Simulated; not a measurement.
# Pb2I2F2, a composed functional: a self-consistent calculation at fixed positions

Program: an electronic-structure code (development build), plane waves with its own PAW datasets. The cell is strained, with displaced atoms. It was generated, and needn't be a real material.

## Input

Lengths are in Å, energies in eV and positions fractional. Keys for the starting density, mixing and convergence are left out.

```yaml
crystal:
  lattice:
    - [4.371539, -0.009935, 0.018197]
    - [-0.009935, 4.298119, -0.02876]
    - [0.03779, -0.059727, 8.944663]
  atoms:
    - { symbol: Pb, position: [0.221486, 0.243667, 0.151097] }
    - { symbol: Pb, position: [0.750407, 0.745498, 0.827552] }
    - { symbol: I, position: [0.267451, 0.215878, 0.664861] }
    - { symbol: I, position: [0.753365, 0.742127, 0.342385] }
    - { symbol: F, position: [0.765459, 0.261949, 0.000775] }
    - { symbol: F, position: [0.281356, 0.764587, 0.008264] }
kpoints:
  mp_grid: { grid: [3, 3, 1], shift: [0, 0, 0] }
magnetization:
  spin_polarized: false
scf:
  occupations: { method: gaussian, width: 0.1097 }
hamiltonian:
  pseudopotentials: { kind: paw }
  xc:
    exchange: pbe
    correlation: pbe
    exx: { coeff: 0.282, omega: 0.192 }
basis:
  ecutwfc: 420
```

## Result

The hybrid ran on the mesh above. Its free energy and density were then corrected to a 4×4×2 mesh, by adding the change that a PBE run showed between the two meshes.

- Free energy: -40476.8712 eV per cell, -6746.1452 eV per atom (its zero depends on the PAW datasets)
- Valence electrons: 76
- k-points at the start of the run: 5
- Spin: not polarised

Electrons near each atom are the smooth valence density's integral over a sphere (radii in Å: Pb 1.40, I 1.40, F 0.96). The spheres may overlap, only waves up to 11 Å⁻¹ are summed, and the values aren't ionic charges.

| Atom | Electrons |
|---|---|
| Pb 1 | 11.70 |
| Pb 2 | 11.67 |
| I 3 | 15.10 |
| I 4 | 15.10 |
| F 5 | 6.71 |
| F 6 | 6.71 |

Long-wave Fourier components of the smooth valence density, as its integral over the cell times exp(-iG·r), in electrons:

| h k l | d, Å | Re | Im |
|---|---|---|---|
| 0 0 1 | 8.944 | 10.2 | 0.82 |
| 0 0 2 | 4.472 | -7.84 | -1.34 |
| 1 0 0 | 4.371 | 0.00 | 0.34 |
| 0 1 0 | 4.298 | 2.32 | 0.29 |
| 1 0 1 | 3.940 | 5.93 | -4.04 |
| 1 0 -1 | 3.914 | -4.15 | 1.22 |
| 0 1 -1 | 3.894 | -6.10 | -3.91 |
| 0 1 1 | 3.854 | 4.46 | 0.53 |
| 1 0 2 | 3.139 | -33.5 | -0.86 |
| 0 1 -2 | 3.120 | 30.9 | 1.82 |
| 1 0 -2 | 3.113 | 32.2 | -1.00 |
| 0 1 2 | 3.078 | -32.0 | -4.01 |
| 1 -1 0 | 3.072 | 24.0 | -2.50 |
| 1 1 0 | 3.058 | -24.5 | -5.73 |

This state isn't known to be the ground state.
